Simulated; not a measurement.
# BaS3B, a composed functional: a self-consistent calculation at fixed positions

Program: an electronic-structure code (development build), plane waves with its own PAW datasets. The system is an isolated atom, molecule or cluster in a periodic box.

## Input

Lengths are in Å, energies in eV and positions fractional. Keys for the starting density, mixing and convergence are left out.

```yaml
crystal:
  lattice:
    - [11.830317, 0.0, 0.0]
    - [0.0, 13.097593, 0.0]
    - [0.0, 0.0, 10.512968]
  atoms:
    - { symbol: Ba, position: [0.643243046, 0.465217137, 0.401461118] }
    - { symbol: S, position: [0.367797258, 0.462927884, 0.417123071] }
    - { symbol: B, position: [0.356756954, 0.357538547, 0.528933691] }
    - { symbol: S, position: [0.493490003, 0.32223843, 0.598538882] }
    - { symbol: S, position: [0.550820156, 0.67776157, 0.534748907] }
kpoints:
  mp_grid: { grid: [1, 1, 1], shift: [0.0, 0.0, 0.0] }
magnetization:
  spin_polarized: false
scf:
  occupations: { method: fermi_dirac }
  lower_state_search: "off"
hamiltonian:
  pseudopotentials: { kind: paw }
  xc: { exchange: { b88: 0.13, pbe: 0.87 }, correlation: pbe }
total_charge: 1
basis:
  ecutwfc: 420
```

## Result

- Free energy: -8809.5912 eV per cell, -1761.9182 eV per atom (its zero depends on the PAW datasets)
- Energy extrapolated to zero smearing: -8809.4084 eV per cell
- Valence electrons: 30
- k-points at the start of the run: 1
- Spin: not polarised

Electrons near each atom are the smooth valence density's integral over a sphere (radii in Å: Ba 1.40, S 1.32, B 1.15). The spheres may overlap, only waves up to 11 Å⁻¹ are summed, and the values aren't ionic charges.

| Atom | Electrons |
|---|---|
| Ba 1 | 7.26 |
| S 2 | 5.25 |
| B 3 | 2.72 |
| S 4 | 5.25 |
| S 5 | 4.81 |

Long-wave Fourier components of the smooth valence density, as its integral over the cell times exp(-iG·r), in electrons:

| h k l | d, Å | Re | Im |
|---|---|---|---|
| 0 1 0 | 13.098 | -20.7 | -5.17 |
| 1 0 0 | 11.830 | -22.2 | 1.69 |
| 0 0 1 | 10.513 | -24.4 | -2.51 |
| 1 1 0 | 8.779 | 11.4 | 2.06 |
| 1 -1 0 | 8.779 | 17.2 | -4.88 |
| 0 1 1 | 8.199 | 17.2 | 8.29 |
| 0 1 -1 | 8.199 | 16.1 | -1.24 |
| 1 0 1 | 7.858 | 19.6 | -1.00 |
| 1 0 -1 | 7.858 | 16.6 | -1.13 |
| 1 1 1 | 6.739 | -11.2 | -4.53 |
| 1 1 -1 | 6.739 | -6.45 | 1.82 |
| 1 -1 1 | 6.739 | -14.7 | 1.61 |
| 1 -1 -1 | 6.739 | -13.8 | 4.38 |
| 0 2 0 | 6.549 | 4.37 | 7.53 |

This state isn't known to be the ground state.
